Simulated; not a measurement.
# Br4Zn8N4, r2SCAN: a self-consistent calculation at fixed positions

Program: an electronic-structure code (development build), plane waves with its own PAW datasets. The cell is a slab in vacuum. It was generated, and needn't be a real material.

## Input

Lengths are in Å, energies in eV and positions fractional. Keys for the starting density, mixing and convergence are left out.

```yaml
crystal:
  lattice:
    - [9.886419, 0.0, 0.0]
    - [-0.305839, -6.197093, 0.0]
    - [0.0, 0.0, 15.948602]
  atoms:
    - { symbol: Br, position: [0.349943, 0.37884, 0.030901] }
    - { symbol: Br, position: [0.559117, 0.893259, 0.043347] }
    - { symbol: Br, position: [0.524423, 0.871305, 0.293077] }
    - { symbol: Br, position: [0.000162, 0.355242, 0.096805] }
    - { symbol: Zn, position: [0.616535, 0.339788, 0.046006] }
    - { symbol: Zn, position: [0.301146, 0.833367, 0.01085] }
    - { symbol: Zn, position: [0.004719, 0.825689, 0.132802] }
    - { symbol: Zn, position: [0.513769, 0.33968, 0.248081] }
    - { symbol: Zn, position: [0.732227, 0.660975, 0.185969] }
    - { symbol: Zn, position: [0.785188, 0.153805, 0.202239] }
    - { symbol: Zn, position: [0.256646, 0.169144, 0.178395] }
    - { symbol: Zn, position: [0.283786, 0.684406, 0.210843] }
    - { symbol: "N", position: [0.642373, 0.390919, 0.183829] }
    - { symbol: "N", position: [0.878321, 0.88225, 0.211874] }
    - { symbol: "N", position: [0.204423, 0.870709, 0.130531] }
    - { symbol: "N", position: [0.306577, 0.416623, 0.25864] }
kpoints:
  mp_grid: { grid: [2, 3, 1], shift: [0.5, 0.0, 0.0] }
magnetization:
  spin_polarized: false
scf:
  occupations: { method: gaussian, width: 0.1285 }
  lower_state_search: "off"
hamiltonian:
  pseudopotentials: { kind: paw }
  xc: r2scan
basis:
  ecutwfc: 500
```

## Result

- Free energy: -39313.9739 eV per cell, -2457.1234 eV per atom (its zero depends on the PAW datasets)
- Energy extrapolated to zero smearing: -39313.9484 eV per cell
- Valence electrons: 144
- k-points at the start of the run: 3
- Spin: not polarised

Electrons near each atom are the smooth valence density's integral over a sphere (radii in Å: Br 1.40, Zn 1.40, N 1.02). The spheres may overlap, only waves up to 11 Å⁻¹ are summed, and the values aren't ionic charges.

| Atom | Electrons |
|---|---|
| Br 1 | 6.02 |
| Br 2 | 6.03 |
| Br 3 | 6.03 |
| Br 4 | 6.04 |
| Zn 5 | 10.77 |
| Zn 6 | 10.82 |
| Zn 7 | 11.59 |
| Zn 8 | 11.87 |
| Zn 9 | 11.54 |
| Zn 10 | 11.19 |
| Zn 11 | 11.21 |
| Zn 12 | 11.61 |
| N 13 | 5.03 |
| N 14 | 4.78 |
| N 15 | 4.78 |
| N 16 | 4.68 |

Long-wave Fourier components of the smooth valence density, as its integral over the cell times exp(-iG·r), in electrons:

| h k l | d, Å | Re | Im |
|---|---|---|---|
| 0 0 1 | 15.949 | 70.2 | -100 |
| 1 0 0 | 9.874 | -23.2 | -6.67 |
| 1 0 1 | 8.396 | -4.98 | 4.55 |
| 1 0 -1 | 8.396 | -7.71 | -18.9 |
| 0 0 2 | 7.974 | -30.6 | -65.8 |
| 1 0 2 | 6.204 | 2.08 | -18.9 |
| 1 0 -2 | 6.204 | -1.05 | 0.82 |
| 0 1 0 | 6.197 | -0.08 | 1.90 |
| 0 1 1 | 5.776 | 1.25 | 4.43 |
| 0 1 -1 | 5.776 | 2.64 | 1.11 |
| 1 -1 0 | 5.370 | 2.36 | -18.0 |
| 0 0 3 | 5.316 | -26.5 | 12.3 |
| 1 1 0 | 5.136 | 24.8 | 9.65 |
| 1 -1 1 | 5.089 | -16.2 | -25.8 |

This state isn't known to be the ground state.
